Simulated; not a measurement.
# Ce3Se3O4, PBE: a self-consistent calculation at fixed positions

Program: an electronic-structure code (development build), plane waves with its own PAW datasets. The cell is a crystal's, with a point defect. It was generated, and needn't be a real material.

## Input

Lengths are in Å, energies in eV and positions fractional. Keys for the starting density, mixing and convergence are left out.

```yaml
crystal:
  lattice:
    - [-8.583678, -0.028464, 0.102118]
    - [-0.013534, -4.197244, -0.002056]
    - [-0.071008, 2.101916, 6.725855]
  atoms:
    - { symbol: Ce, position: [0.991254, 0.020192, 0.993875] }
    - { symbol: Ce, position: [0.760486, 0.714369, 0.373445] }
    - { symbol: Ce, position: [0.229892, 0.703244, 0.372504] }
    - { symbol: Se, position: [0.653473, 0.382045, 0.718311] }
    - { symbol: Se, position: [0.350184, 0.376702, 0.728097] }
    - { symbol: Se, position: [0.003049, 0.268428, 0.61559] }
    - { symbol: O, position: [0.760966, 0.105826, 0.183854] }
    - { symbol: O, position: [0.255932, 0.095067, 0.17391] }
    - { symbol: O, position: [0.98769, 0.617424, 0.16321] }
    - { symbol: O, position: [0.499008, 0.612568, 0.233745] }
kpoints:
  mp_grid: { grid: [2, 5, 3], shift: [0.0, 0.0, 0.5] }
magnetization:
  spin_polarized: false
scf:
  occupations: { method: fermi_dirac }
  lower_state_search: "off"
hamiltonian:
  pseudopotentials: { kind: paw }
  xc: pbe
basis:
  ecutwfc: 420
```

## Result

- Free energy: -38414.3152 eV per cell, -3841.4315 eV per atom (its zero depends on the PAW datasets)
- Energy extrapolated to zero smearing: -38414.1594 eV per cell
- Valence electrons: 108
- k-points at the start of the run: 16
- Spin: not polarised

Electrons near each atom are the smooth valence density's integral over a sphere (radii in Å: Ce 1.40, Se 1.40, O 0.95). The spheres may overlap, only waves up to 11 Å⁻¹ are summed, and the values aren't ionic charges.

| Atom | Electrons |
|---|---|
| Ce 1 | 9.22 |
| Ce 2 | 9.19 |
| Ce 3 | 9.14 |
| Se 4 | 14.79 |
| Se 5 | 14.75 |
| Se 6 | 14.98 |
| O 7 | 5.54 |
| O 8 | 5.47 |
| O 9 | 5.64 |
| O 10 | 5.39 |

Long-wave Fourier components of the smooth valence density, as its integral over the cell times exp(-iG·r), in electrons:

| h k l | d, Å | Re | Im |
|---|---|---|---|
| 1 0 0 | 8.582 | 9.85 | 0.93 |
| 0 0 1 | 6.723 | -11.0 | 4.22 |
| 1 0 1 | 5.354 | 2.32 | -7.02 |
| 1 0 -1 | 5.233 | 1.11 | 6.51 |
| 2 0 0 | 4.291 | -2.30 | 1.64 |
| 0 1 -1 | 4.008 | -21.1 | 18.9 |
| 0 1 0 | 4.005 | -15.8 | -17.5 |
| 2 0 1 | 3.656 | 6.43 | 11.5 |
| 1 1 0 | 3.648 | 14.1 | -2.24 |
| 1 -1 1 | 3.632 | 5.37 | 1.92 |
| 1 1 -1 | 3.630 | 4.45 | -1.02 |
| 1 -1 0 | 3.611 | 14.9 | 2.05 |
| 2 0 -1 | 3.579 | 3.83 | -5.30 |
| 0 0 2 | 3.362 | -28.2 | -20.9 |

This state isn't known to be the ground state.
